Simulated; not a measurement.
# In2Nb2O8, r2SCAN: a self-consistent calculation at fixed positions

Program: an electronic-structure code (development build), plane waves with its own PAW datasets. The cell matches entry 1524100 of the Crystallography Open Database, at 1.012 times its volume per atom.

## Input

Lengths are in Å, energies in eV and positions fractional. Keys for the starting density, mixing and convergence are left out.

```yaml
crystal:
  lattice:
    - [5.164154, 0.0, 0.0]
    - [0.0, 5.79351, 0.0]
    - [-0.095734, 0.0, 4.853501]
  atoms:
    - { symbol: In, position: [0.25, 0.3175, 0.5] }
    - { symbol: In, position: [0.75, 0.6825, 0.5] }
    - { symbol: Nb, position: [0.25, 0.8221, 0.0] }
    - { symbol: Nb, position: [0.75, 0.1779, 0.0] }
    - { symbol: O, position: [0.901, 0.382, 0.26] }
    - { symbol: O, position: [0.599, 0.382, 0.74] }
    - { symbol: O, position: [0.099, 0.618, 0.74] }
    - { symbol: O, position: [0.401, 0.618, 0.26] }
    - { symbol: O, position: [0.438, 0.102, 0.217] }
    - { symbol: O, position: [0.062, 0.102, 0.783] }
    - { symbol: O, position: [0.562, 0.898, 0.783] }
    - { symbol: O, position: [0.938, 0.898, 0.217] }
kpoints:
  mp_grid: { grid: [4, 3, 4], shift: [0.5, 0.0, 0.5] }
magnetization:
  spin_polarized: false
scf:
  occupations: { method: gaussian, width: 0.0792 }
  lower_state_search: "off"
hamiltonian:
  pseudopotentials: { kind: paw }
  xc: r2scan
basis:
  ecutwfc: 500
```

## Result

- Free energy: -24908.8755 eV per cell, -2075.7396 eV per atom (its zero depends on the PAW datasets)
- Energy extrapolated to zero smearing: -24908.8755 eV per cell
- Valence electrons: 100
- k-points at the start of the run: 16
- Spin: not polarised

Electrons near each atom are the smooth valence density's integral over a sphere (radii in Å: In 1.40, Nb 1.40, O 0.95). The spheres may overlap, only waves up to 11 Å⁻¹ are summed, and the values aren't ionic charges.

| Atom | Electrons |
|---|---|
| In 1 | 11.55 |
| In 2 | 11.55 |
| Nb 3 | 11.98 |
| Nb 4 | 11.98 |
| O 5 | 5.79 |
| O 6 | 5.79 |
| O 7 | 5.79 |
| O 8 | 5.79 |
| O 9 | 5.80 |
| O 10 | 5.80 |
| O 11 | 5.80 |
| O 12 | 5.80 |

Long-wave Fourier components of the smooth valence density, as its integral over the cell times exp(-iG·r), in electrons:

| h k l | d, Å | Re | Im |
|---|---|---|---|
| 0 1 0 | 5.793 | 1.67 | 0.00 |
| 0 0 1 | 4.854 | 2.09 | 0.00 |
| 1 1 0 | 3.855 | 1.94 | 0.00 |
| 1 -1 0 | 3.855 | -1.94 | 0.00 |
| 0 1 1 | 3.720 | 18.4 | 0.00 |
| 0 1 -1 | 3.720 | 18.4 | 0.00 |
| 1 1 -1 | 3.040 | 24.5 | 0.00 |
| 1 -1 -1 | 3.040 | -24.5 | 0.00 |
| 1 1 1 | 2.997 | 24.0 | 0.00 |
| 1 -1 1 | 2.997 | -24.0 | 0.00 |
| 0 2 0 | 2.897 | -10.9 | 0.00 |
| 2 0 0 | 2.582 | -7.44 | 0.00 |
| 1 2 0 | 2.526 | 3.15 | 0.00 |
| 1 -2 0 | 2.526 | -3.15 | 0.00 |

This state isn't known to be the ground state.
